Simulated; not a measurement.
# Hg4Si4, revPBE: a self-consistent calculation at fixed positions

Program: an electronic-structure code (development build), plane waves with its own PAW datasets. The cell is a known structure type with other elements put in, at an estimated volume. It was generated, and needn't be a real material.

## Input

Lengths are in Å, energies in eV and positions fractional. Keys for the starting density, mixing and convergence are left out.

```yaml
crystal:
  lattice:
    - [1.922703, 3.330217, 0.0]
    - [-1.922703, 3.330217, 0.0]
    - [0.0, 0.0, 12.958494]
  atoms:
    - { symbol: Hg, position: [0.0, 0.0, 0.0] }
    - { symbol: Hg, position: [0.0, 0.0, 0.5] }
    - { symbol: Hg, position: [0.3333, 0.3334, 0.75] }
    - { symbol: Hg, position: [0.6666, 0.6667, 0.25] }
    - { symbol: Si, position: [0.3333, 0.3334, 0.125] }
    - { symbol: Si, position: [0.6666, 0.6667, 0.625] }
    - { symbol: Si, position: [0.3333, 0.3334, 0.375] }
    - { symbol: Si, position: [0.6667, 0.6667, 0.875] }
kpoints:
  mp_grid: { grid: [5, 5, 2], shift: [0.0, 0.0, 0.5] }
magnetization:
  spin_polarized: false
scf:
  occupations: { method: fermi_dirac }
  lower_state_search: "off"
hamiltonian:
  pseudopotentials: { kind: paw }
  xc: revpbe
basis:
  ecutwfc: 420
```

## Result

- Free energy: -57842.9055 eV per cell, -7230.3632 eV per atom (its zero depends on the PAW datasets)
- Energy extrapolated to zero smearing: -57842.8508 eV per cell
- Valence electrons: 96
- k-points at the start of the run: 25
- Spin: not polarised

Electrons near each atom are the smooth valence density's integral over a sphere (radii in Å: Hg 1.40, Si 1.40). The spheres may overlap, only waves up to 11 Å⁻¹ are summed, and the values aren't ionic charges.

| Atom | Electrons |
|---|---|
| Hg 1 | 18.69 |
| Hg 2 | 18.69 |
| Hg 3 | 18.69 |
| Hg 4 | 18.69 |
| Si 5 | 3.07 |
| Si 6 | 3.07 |
| Si 7 | 3.07 |
| Si 8 | 3.07 |

Long-wave Fourier components of the smooth valence density, as its integral over the cell times exp(-iG·r), in electrons:

| h k l | d, Å | Re | Im |
|---|---|---|---|
| 0 1 0 | 3.330 | 10.9 | 0.01 |
| 1 0 0 | 3.330 | 10.9 | 0.00 |
| 1 1 0 | 3.330 | 10.9 | 0.00 |
| 0 0 4 | 3.240 | 48.0 | 0.00 |
| 0 1 1 | 3.225 | 19.9 | -0.01 |
| 0 1 -1 | 3.225 | -19.9 | 0.01 |
| 1 0 1 | 3.225 | 19.9 | 0.01 |
| 1 0 -1 | 3.225 | -19.9 | -0.01 |
| 1 1 1 | 3.225 | -19.9 | 0.00 |
| 1 1 -1 | 3.225 | 19.9 | 0.00 |
| 0 1 2 | 2.962 | 37.0 | 0.00 |
| 0 1 -2 | 2.962 | 37.0 | 0.00 |
| 1 0 2 | 2.962 | 37.0 | 0.00 |
| 1 0 -2 | 2.962 | 37.0 | 0.00 |

This state isn't known to be the ground state.
